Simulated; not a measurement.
# Co3AsFe4, a composed functional: a self-consistent calculation at fixed positions

Program: an electronic-structure code (development build), plane waves with its own PAW datasets. The cell is a crystal's, with a point defect. It was generated, and needn't be a real material.

## Input

Lengths are in Å, energies in eV and positions fractional. Keys for the starting density, mixing and convergence are left out.

```yaml
crystal:
  lattice:
    - [5.964021, 3.082517, -0.020647]
    - [0.094199, 5.976637, 0.009572]
    - [-0.012717, 0.004786, 2.95127]
  atoms:
    - { symbol: Co, position: [0.01052, 0.000516, 0.997991] }
    - { symbol: As, position: [0.99935, 0.505801, 0.993162] }
    - { symbol: Co, position: [0.494624, 0.24977, 0.002867] }
    - { symbol: Co, position: [0.507266, 0.751244, 0.003035] }
    - { symbol: Fe, position: [0.250155, 0.120419, 0.522672] }
    - { symbol: Fe, position: [0.245182, 0.632047, 0.494729] }
    - { symbol: Fe, position: [0.747528, 0.37003, 0.50568] }
    - { symbol: Fe, position: [0.754764, 0.870287, 0.489533] }
kpoints:
  mp_grid: { grid: [3, 4, 6], shift: [0.5, 0.0, 0.0] }
magnetization:
  spin_polarized: false
scf:
  occupations: { method: gaussian, width: 0.0415 }
  lower_state_search: "off"
hamiltonian:
  pseudopotentials: { kind: paw }
  xc: { exchange: { slater: 0.38, b88: 0.62 }, correlation: pbesol }
basis:
  ecutwfc: 420
```

## Result

- Free energy: -37944.3517 eV per cell, -4743.0440 eV per atom (its zero depends on the PAW datasets)
- Energy extrapolated to zero smearing: -37944.3343 eV per cell
- Valence electrons: 130
- k-points at the start of the run: 38
- Spin: not polarised

Electrons near each atom are the smooth valence density's integral over a sphere (radii in Å: Co 1.39, As 1.40, Fe 1.40). The spheres may overlap, only waves up to 11 Å⁻¹ are summed, and the values aren't ionic charges.

| Atom | Electrons |
|---|---|
| Co 1 | 16.71 |
| As 2 | 14.30 |
| Co 3 | 16.64 |
| Co 4 | 16.66 |
| Fe 5 | 15.78 |
| Fe 6 | 15.76 |
| Fe 7 | 15.72 |
| Fe 8 | 15.78 |

Long-wave Fourier components of the smooth valence density, as its integral over the cell times exp(-iG·r), in electrons:

| h k l | d, Å | Re | Im |
|---|---|---|---|
| 1 0 0 | 5.915 | -1.73 | -0.79 |
| 1 1 0 | 5.402 | 1.90 | -0.56 |
| 0 1 0 | 5.266 | 3.33 | 1.14 |
| 2 1 0 | 3.340 | 3.78 | -0.84 |
| 1 -1 0 | 3.244 | 2.99 | -2.55 |
| 1 2 0 | 2.987 | 2.04 | -3.14 |
| 2 0 0 | 2.957 | 1.92 | -2.22 |
| 0 0 1 | 2.951 | 2.19 | 1.03 |
| 2 2 0 | 2.701 | -1.88 | -1.79 |
| 1 0 -1 | 2.650 | -4.52 | -1.62 |
| 0 2 0 | 2.633 | -4.20 | -0.58 |
| 1 0 1 | 2.632 | -1.55 | 0.26 |
| 1 1 -1 | 2.591 | -1.25 | 0.12 |
| 1 1 1 | 2.589 | 2.83 | -1.34 |

This state isn't known to be the ground state.
